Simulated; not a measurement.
# Ce2Pt6, PBE +U: a self-consistent calculation at fixed positions

Program: an electronic-structure code (development build), plane waves with its own PAW datasets. The cell is strained, with displaced atoms. It was generated, and needn't be a real material.

## Input

Lengths are in Å, energies in eV and positions fractional. Keys for the starting density, mixing and convergence are left out.

```yaml
crystal:
  lattice:
    - [7.764878, 0.056496, 0.107449]
    - [0.028248, 4.094335, -0.097901]
    - [0.053725, -0.097901, 4.146394]
  atoms:
    - { symbol: Ce, position: [0.004907, 0.97723, 0.024245], spin: 2.81 }
    - { symbol: Ce, position: [0.496667, 0.986238, 0.002532], spin: 2.81 }
    - { symbol: Pt, position: [0.0033, 0.527246, 0.5308] }
    - { symbol: Pt, position: [0.502444, 0.476669, 0.514992] }
    - { symbol: Pt, position: [0.258246, 0.004666, 0.506108] }
    - { symbol: Pt, position: [0.758275, 0.988414, 0.51903] }
    - { symbol: Pt, position: [0.243355, 0.481852, 0.013609] }
    - { symbol: Pt, position: [0.745378, 0.499217, 0.009829] }
kpoints:
  mp_grid: { grid: [3, 5, 4], shift: [0.0, 0.5, 0.5] }
magnetization:
  spin_polarized: true
scf:
  occupations: { method: cold, width: 0.0164 }
  lower_state_search: "off"
hamiltonian:
  pseudopotentials: { kind: paw }
  xc: pbe
  hubbard:
    projectors: all-electron-ortho-atomic
    sites: [{ species: Ce, l: f, u_eff: 4.95 }]
basis:
  ecutwfc: 420
```

## Result

- Free energy: -88291.9440 eV per cell, -11036.4930 eV per atom (its zero depends on the PAW datasets)
- Valence electrons: 132
- Spin: collinear
- Total spin moment of the cell: about 1.7 μB

Electrons near each atom are the smooth valence density's integral over a sphere (radii in Å: Ce 1.40, Pt 1.40). The spheres may overlap, only waves up to 11 Å⁻¹ are summed, and the values aren't ionic charges. The spin moments are the program's own, from other spheres that don't overlap.

| Atom | Electrons | Spin moment, μB |
|---|---|---|
| Ce 1 | 9.81 | 0.84 |
| Ce 2 | 9.78 | 0.86 |
| Pt 3 | 17.20 | -0.01 |
| Pt 4 | 17.17 | -0.01 |
| Pt 5 | 17.22 | -0.02 |
| Pt 6 | 17.19 | -0.02 |
| Pt 7 | 17.23 | -0.03 |
| Pt 8 | 17.18 | -0.03 |

Long-wave Fourier components of the smooth valence density, as its integral over the cell times exp(-iG·r), in electrons:

| h k l | d, Å | Re | Im |
|---|---|---|---|
| 1 0 0 | 7.762 | 0.21 | -0.60 |
| 0 0 1 | 4.142 | -12.9 | 2.87 |
| 0 1 0 | 4.090 | -12.9 | 0.93 |
| 2 0 0 | 3.881 | -13.0 | -0.21 |
| 1 0 1 | 3.696 | -1.06 | 0.30 |
| 1 1 0 | 3.642 | -2.70 | 4.02 |
| 1 0 -1 | 3.613 | 1.59 | -0.59 |
| 1 -1 0 | 3.596 | 2.39 | -4.71 |
| 0 1 -1 | 2.982 | -12.6 | -0.41 |
| 2 0 1 | 2.871 | -12.4 | -0.80 |
| 0 1 1 | 2.843 | -13.0 | -1.42 |
| 2 1 0 | 2.837 | -12.1 | 6.24 |
| 2 -1 0 | 2.795 | -11.8 | 2.24 |
| 2 0 -1 | 2.794 | -11.9 | -5.04 |

This state isn't known to be the ground state. An open f shell has many self-consistent states, and a run often ends in a higher one.
